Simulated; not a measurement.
# Hg2Y2Ca2, PBE: a self-consistent calculation at fixed positions

Program: an electronic-structure code (development build), plane waves with its own PAW datasets. The cell is a known structure type with other elements put in, then strained and with its atoms displaced. It was generated, and needn't be a real material.

## Input

Lengths are in Å, energies in eV and positions fractional. Keys for the starting density, mixing and convergence are left out.

```yaml
crystal:
  lattice:
    - [4.765302, 0.08855, -0.047906]
    - [-2.305965, 3.980137, 0.12837]
    - [-0.086039, 0.216543, 8.513635]
  atoms:
    - { symbol: Hg, position: [0.331393, 0.670366, 0.251539] }
    - { symbol: Hg, position: [0.683807, 0.365565, 0.740386] }
    - { symbol: "Y", position: [0.027225, 0.0185, 0.001111] }
    - { symbol: "Y", position: [0.002497, 0.01113, 0.502768] }
    - { symbol: Ca, position: [0.326597, 0.691842, 0.761987] }
    - { symbol: Ca, position: [0.687917, 0.358497, 0.261679] }
kpoints:
  mp_grid: { grid: [4, 5, 2], shift: [0.5, 0.0, 0.0] }
magnetization:
  spin_polarized: false
scf:
  occupations: { method: fermi_dirac }
  lower_state_search: "off"
hamiltonian:
  pseudopotentials: { kind: paw }
  xc: pbe
basis:
  ecutwfc: 420
```

## Result

- Free energy: -38957.9406 eV per cell, -6492.9901 eV per atom (its zero depends on the PAW datasets)
- Energy extrapolated to zero smearing: -38957.8538 eV per cell
- Valence electrons: 82
- k-points at the start of the run: 20
- Spin: not polarised

Electrons near each atom are the smooth valence density's integral over a sphere (radii in Å: Hg 1.40, Y 1.40, Ca 1.40). The spheres may overlap, only waves up to 11 Å⁻¹ are summed, and the values aren't ionic charges.

| Atom | Electrons |
|---|---|
| Hg 1 | 18.77 |
| Hg 2 | 18.77 |
| Y 3 | 8.77 |
| Y 4 | 8.78 |
| Ca 5 | 8.72 |
| Ca 6 | 8.72 |

Long-wave Fourier components of the smooth valence density, as its integral over the cell times exp(-iG·r), in electrons:

| h k l | d, Å | Re | Im |
|---|---|---|---|
| 0 0 1 | 8.504 | -1.30 | 0.07 |
| 0 0 2 | 4.252 | -31.1 | 0.19 |
| 1 0 0 | 4.168 | -5.70 | -0.39 |
| 1 -1 0 | 4.029 | -8.50 | -1.83 |
| 0 1 0 | 4.018 | -10.5 | 1.77 |
| 1 0 1 | 3.754 | -14.0 | -1.78 |
| 1 0 -1 | 3.731 | 14.5 | -3.33 |
| 0 1 1 | 3.708 | 13.2 | 0.24 |
| 1 -1 -1 | 3.705 | -14.6 | 0.21 |
| 1 -1 1 | 3.580 | 14.9 | 1.28 |
| 0 1 -1 | 3.562 | -11.4 | 1.83 |
| 0 1 2 | 2.999 | 28.3 | -3.69 |
| 1 -1 -2 | 2.992 | 29.7 | 2.10 |
| 1 0 2 | 2.988 | 27.4 | -2.08 |

This state isn't known to be the ground state.
